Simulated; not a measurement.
# B2La5N6, PBEsol: a self-consistent calculation at fixed positions

Program: an electronic-structure code (development build), plane waves with its own PAW datasets. The cell matches entry 1510744 of the Crystallography Open Database, at 1.044 times its volume per atom. It carries a charge of +2 e.

## Input

Lengths are in Å, energies in eV and positions fractional. Keys for the starting density, mixing and convergence are left out.

```yaml
crystal:
  lattice:
    - [0.0, 3.738012, 0.0]
    - [6.387422, -1.869006, 0.0]
    - [2.547778, 0.0, -8.864706]
  atoms:
    - { symbol: B, position: [0.9446, 0.8892, 0.5852] }
    - { symbol: B, position: [0.0554, 0.1108, 0.4148] }
    - { symbol: La, position: [0.37571, 0.75142, 0.3762] }
    - { symbol: La, position: [0.62429, 0.24858, 0.6238] }
    - { symbol: La, position: [0.31041, 0.62082, 0.81454] }
    - { symbol: La, position: [0.68959, 0.37918, 0.18546] }
    - { symbol: "N", position: [0.0262, 0.0524, 0.26] }
    - { symbol: "N", position: [0.9738, 0.9476, 0.74] }
    - { symbol: "N", position: [0.3442, 0.6884, 0.0783] }
    - { symbol: "N", position: [0.6558, 0.3116, 0.9217] }
    - { symbol: La, position: [0.0, 0.0, 0.0] }
    - { symbol: "N", position: [0.1725, 0.345, 0.4135] }
    - { symbol: "N", position: [0.8275, 0.655, 0.5865] }
kpoints:
  mp_grid: { grid: [5, 3, 2], shift: [0.5, 0.0, 0.0] }
magnetization:
  spin_polarized: false
scf:
  occupations: { method: fermi_dirac, width: 0.0117 }
  lower_state_search: "off"
hamiltonian:
  pseudopotentials: { kind: paw }
  xc: pbesol
total_charge: 2
basis:
  ecutwfc: 420
```

## Result

- Free energy: -33422.4483 eV per cell, -2570.9576 eV per atom (its zero depends on the PAW datasets)
- Energy extrapolated to zero smearing: -33422.4446 eV per cell
- Valence electrons: 89
- k-points at the start of the run: 16
- Spin: not polarised

Electrons near each atom are the smooth valence density's integral over a sphere (radii in Å: B 1.15, La 1.40, N 1.02). The spheres may overlap, only waves up to 11 Å⁻¹ are summed, and the values aren't ionic charges.

| Atom | Electrons |
|---|---|
| B 1 | 3.61 |
| B 2 | 3.61 |
| La 3 | 8.14 |
| La 4 | 8.14 |
| La 5 | 8.12 |
| La 6 | 8.12 |
| N 7 | 4.82 |
| N 8 | 4.82 |
| N 9 | 4.57 |
| N 10 | 4.57 |
| La 11 | 8.15 |
| N 12 | 4.89 |
| N 13 | 4.89 |

Long-wave Fourier components of the smooth valence density, as the integral over the cell of the density times exp(-iG·r), in electrons:

| h k l | d, Å | Re | Im |
|---|---|---|---|
| 0 0 1 | 8.865 | -1.39 | 0.00 |
| 0 1 0 | 6.139 | 0.20 | 0.00 |
| 0 1 1 | 5.861 | -2.28 | 0.00 |
| 0 1 -1 | 4.499 | 3.91 | 0.00 |
| 0 0 2 | 4.432 | 0.07 | 0.00 |
| 0 1 2 | 4.184 | -1.51 | 0.00 |
| 1 0 0 | 3.576 | 4.08 | 0.00 |
| 1 -1 0 | 3.576 | 4.08 | 0.00 |
| 1 0 1 | 3.413 | -6.22 | 0.00 |
| 1 -1 -1 | 3.413 | -6.21 | 0.00 |
| 1 0 -1 | 3.227 | 3.20 | 0.00 |
| 1 -1 1 | 3.227 | 3.20 | 0.00 |
| 0 1 -2 | 3.199 | 0.22 | 0.00 |
| 0 2 1 | 3.185 | 11.4 | 0.00 |

This state isn't known to be the ground state.
